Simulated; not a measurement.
# As4V2, LDA with spin-orbit coupling: a self-consistent calculation at fixed positions

Program: an electronic-structure code (development build), plane waves with its own PAW datasets. The cell is a known structure type with other elements put in, at an estimated volume. It was generated, and needn't be a real material.

## Input

Lengths are in Å, energies in eV and positions fractional. Keys for the starting density, mixing and convergence are left out.

```yaml
crystal:
  lattice:
    - [5.62277801, 0.0, 0.0]
    - [0.0, 5.62277801, 0.0]
    - [0.0, 0.0, 3.78715073]
  atoms:
    - { symbol: As, position: [0.305, 0.305, 0.0] }
    - { symbol: As, position: [0.195, 0.805, 0.5] }
    - { symbol: As, position: [0.695, 0.695, 0.0] }
    - { symbol: As, position: [0.805, 0.195, 0.5] }
    - { symbol: V, position: [0.0, 0.0, 0.0], spin: 2, spin_axis: [0.0, 0.0, 1.0] }
    - { symbol: V, position: [0.5, 0.5, 0.5], spin: 2, spin_axis: [0.0, 0.0, 1.0] }
kpoints:
  mp_grid: { grid: [3, 3, 5], shift: [0.0, 0.0, 0.0] }
magnetization:
  noncollinear: true
  spin_orbit: true
scf:
  occupations: { method: cold, width: 0.2012 }
hamiltonian:
  pseudopotentials: { kind: paw_fr }
  xc: lda
basis:
  ecutwfc: 420
```

## Result

- Free energy: -24815.6089 eV per cell, -4135.9348 eV per atom (its zero depends on the PAW datasets)
- Energy extrapolated to zero smearing: -24815.6147 eV per cell
- Valence electrons: 86
- k-points at the start of the run: 9
- Spin: spinor wavefunctions, with every site's spin moment under 0.01 μB

Electrons near each atom are the smooth valence density's integral over a sphere (radii in Å: As 1.40, V 1.40). The spheres may overlap, only waves up to 11 Å⁻¹ are summed, and the values aren't ionic charges.

| Atom | Electrons |
|---|---|
| As 1 | 14.08 |
| As 2 | 14.08 |
| As 3 | 14.08 |
| As 4 | 14.08 |
| V 5 | 12.53 |
| V 6 | 12.53 |

Long-wave Fourier components of the smooth valence density, as its integral over the cell times exp(-iG·r), in electrons:

| h k l | d, Å | Re | Im |
|---|---|---|---|
| 1 1 0 | 3.976 | 25.1 | 0.00 |
| 1 -1 0 | 3.976 | 25.1 | 0.00 |
| 0 1 1 | 3.141 | 3.26 | 0.00 |
| 0 1 -1 | 3.141 | 3.26 | 0.00 |
| 1 0 1 | 3.141 | 3.26 | 0.00 |
| 1 0 -1 | 3.141 | 3.26 | 0.00 |
| 0 2 0 | 2.811 | -13.8 | 0.00 |
| 2 0 0 | 2.811 | -13.8 | 0.00 |
| 1 1 1 | 2.742 | -33.3 | 0.00 |
| 1 1 -1 | 2.742 | -33.3 | 0.00 |
| 1 -1 1 | 2.742 | 33.3 | 0.00 |
| 1 -1 -1 | 2.742 | 33.3 | 0.00 |
| 1 2 0 | 2.515 | 21.1 | 0.00 |
| 1 -2 0 | 2.515 | -21.1 | 0.00 |

This state isn't known to be the ground state.
